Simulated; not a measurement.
# Tl2Na2SO4Zn, r2SCAN: a self-consistent calculation at fixed positions

Program: an electronic-structure code (development build), plane waves with its own PAW datasets. The cell is a stack of two films. It was generated, and needn't be a real material.

## Input

Lengths are in Å, energies in eV and positions fractional. Keys for the starting density, mixing and convergence are left out.

```yaml
crystal:
  lattice:
    - [5.258679, 0.010251, -0.045147]
    - [2.620462, -4.536196, 0.061134]
    - [-0.075267, -0.161142, 8.858279]
  atoms:
    - { symbol: Tl, position: [0.003872, 0.921913, 0.076822] }
    - { symbol: Tl, position: [0.32107, 0.285612, 0.19914] }
    - { symbol: Na, position: [0.634382, 0.630811, 0.324903] }
    - { symbol: Na, position: [0.002273, 0.933073, 0.456863] }
    - { symbol: S, position: [0.150914, 0.481723, 0.895029] }
    - { symbol: O, position: [0.006164, 0.342374, 0.850491] }
    - { symbol: O, position: [0.468062, 0.351676, 0.838267] }
    - { symbol: O, position: [0.835496, 0.154294, 0.616956] }
    - { symbol: O, position: [0.000543, 0.806844, 0.853012] }
    - { symbol: Zn, position: [0.821884, 0.164908, 0.794985] }
kpoints:
  mp_grid: { grid: [4, 4, 2], shift: [0.0, 0.5, 0.5] }
magnetization:
  spin_polarized: false
scf:
  occupations: { method: fermi_dirac }
  lower_state_search: "off"
hamiltonian:
  pseudopotentials: { kind: paw }
  xc: r2scan
basis:
  ecutwfc: 500
```

## Result

- Free energy: -32390.7078 eV per cell, -3239.0708 eV per atom (its zero depends on the PAW datasets)
- Energy extrapolated to zero smearing: -32390.6824 eV per cell
- Valence electrons: 86
- k-points at the start of the run: 16
- Spin: not polarised

Electrons near each atom are the smooth valence density's integral over a sphere (radii in Å: Tl 1.40, Na 1.40, S 1.32, O 0.95, Zn 1.40). The spheres may overlap, only waves up to 11 Å⁻¹ are summed, and the values aren't ionic charges.

| Atom | Electrons |
|---|---|
| Tl 1 | 11.45 |
| Tl 2 | 11.31 |
| Na 3 | 8.20 |
| Na 4 | 8.85 |
| S 5 | 9.20 |
| O 6 | 6.26 |
| O 7 | 6.02 |
| O 8 | 5.87 |
| O 9 | 6.14 |
| Zn 10 | 14.82 |

Long-wave Fourier components of the smooth valence density, as its integral over the cell times exp(-iG·r), in electrons:

| h k l | d, Å | Re | Im |
|---|---|---|---|
| 0 0 1 | 8.853 | 15.2 | 5.72 |
| 1 0 0 | 4.557 | 22.7 | 5.92 |
| 1 1 0 | 4.543 | 21.2 | 15.3 |
| 0 1 0 | 4.539 | 8.25 | -13.7 |
| 0 0 2 | 4.426 | -12.5 | 14.3 |
| 1 0 -1 | 4.107 | 17.6 | -22.1 |
| 0 1 1 | 4.100 | 9.82 | -3.32 |
| 1 1 1 | 4.048 | -9.60 | 24.7 |
| 1 1 -1 | 4.036 | 1.38 | -3.34 |
| 1 0 1 | 3.998 | -5.64 | 3.67 |
| 0 1 -1 | 3.980 | -17.2 | -7.36 |
| 1 0 -2 | 3.229 | 17.4 | -5.43 |
| 0 1 2 | 3.229 | 6.71 | 3.14 |
| 1 1 2 | 3.176 | 9.54 | 2.21 |

This state isn't known to be the ground state.
